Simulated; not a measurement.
# Yb2Bi4Mg4, PBE: a self-consistent calculation at fixed positions

Program: an electronic-structure code (development build), plane waves with its own PAW datasets. The cell matches entry 4326720 of the Crystallography Open Database, at 1.005 times its volume per atom.

## Input

Lengths are in Å, energies in eV and positions fractional. Keys for the starting density, mixing and convergence are left out.

```yaml
crystal:
  lattice:
    - [2.36665487, 4.09916362, 0.0]
    - [7.09996461, -4.09916362, 0.0]
    - [0.0, 0.0, 7.6574491]
  atoms:
    - { symbol: Yb, position: [0.0, 0.0, 0.0] }
    - { symbol: Yb, position: [0.5, 0.5, 0.0] }
    - { symbol: Bi, position: [0.0, 0.6667, 0.24119] }
    - { symbol: Bi, position: [0.5, 0.1667, 0.24119] }
    - { symbol: Bi, position: [0.0, 0.3333, 0.75881] }
    - { symbol: Bi, position: [0.5, 0.8333, 0.75881] }
    - { symbol: Mg, position: [0.0, 0.6667, 0.6308] }
    - { symbol: Mg, position: [0.5, 0.1667, 0.6308] }
    - { symbol: Mg, position: [0.0, 0.3333, 0.3692] }
    - { symbol: Mg, position: [0.5, 0.8333, 0.3692] }
kpoints:
  mp_grid: { grid: [4, 3, 3], shift: [0.5, 0.0, 0.0] }
magnetization:
  spin_polarized: true
scf:
  occupations: { method: fermi_dirac }
hamiltonian:
  pseudopotentials: { kind: paw }
  xc: pbe
basis:
  ecutwfc: 420
```

## Result

- Free energy: -84876.4825 eV per cell, -8487.6482 eV per atom (its zero depends on the PAW datasets)
- Energy extrapolated to zero smearing: -84876.4199 eV per cell
- Valence electrons: 148
- k-points at the start of the run: 10
- Spin: collinear, with every site's spin moment under 0.01 μB

Electrons near each atom are the smooth valence density's integral over a sphere (radii in Å: Yb 1.40, Bi 1.40, Mg 1.40). The spheres may overlap, only waves up to 11 Å⁻¹ are summed, and the values aren't ionic charges.

| Atom | Electrons |
|---|---|
| Yb 1 | 22.00 |
| Yb 2 | 22.00 |
| Bi 3 | 13.05 |
| Bi 4 | 13.05 |
| Bi 5 | 13.05 |
| Bi 6 | 13.05 |
| Mg 7 | 8.88 |
| Mg 8 | 8.88 |
| Mg 9 | 8.88 |
| Mg 10 | 8.88 |

Long-wave Fourier components of the smooth valence density, as its integral over the cell times exp(-iG·r), in electrons:

| h k l | d, Å | Re | Im |
|---|---|---|---|
| 0 0 1 | 7.657 | 22.3 | 0.00 |
| 0 2 0 | 4.099 | 1.27 | 0.00 |
| 1 1 0 | 4.099 | 1.30 | 0.00 |
| 1 -1 0 | 4.099 | 1.30 | 0.00 |
| 0 0 2 | 3.829 | -4.74 | 0.00 |
| 0 2 1 | 3.614 | 32.0 | 0.00 |
| 0 2 -1 | 3.614 | 59.1 | 0.00 |
| 1 1 1 | 3.614 | 59.1 | 0.00 |
| 1 1 -1 | 3.614 | 32.0 | 0.00 |
| 1 -1 1 | 3.614 | 32.0 | 0.00 |
| 1 -1 -1 | 3.614 | 59.1 | 0.00 |
| 0 2 2 | 2.798 | 20.7 | 0.00 |
| 0 2 -2 | 2.798 | 73.4 | 0.00 |
| 1 1 2 | 2.798 | 73.4 | 0.00 |

This state isn't known to be the ground state.
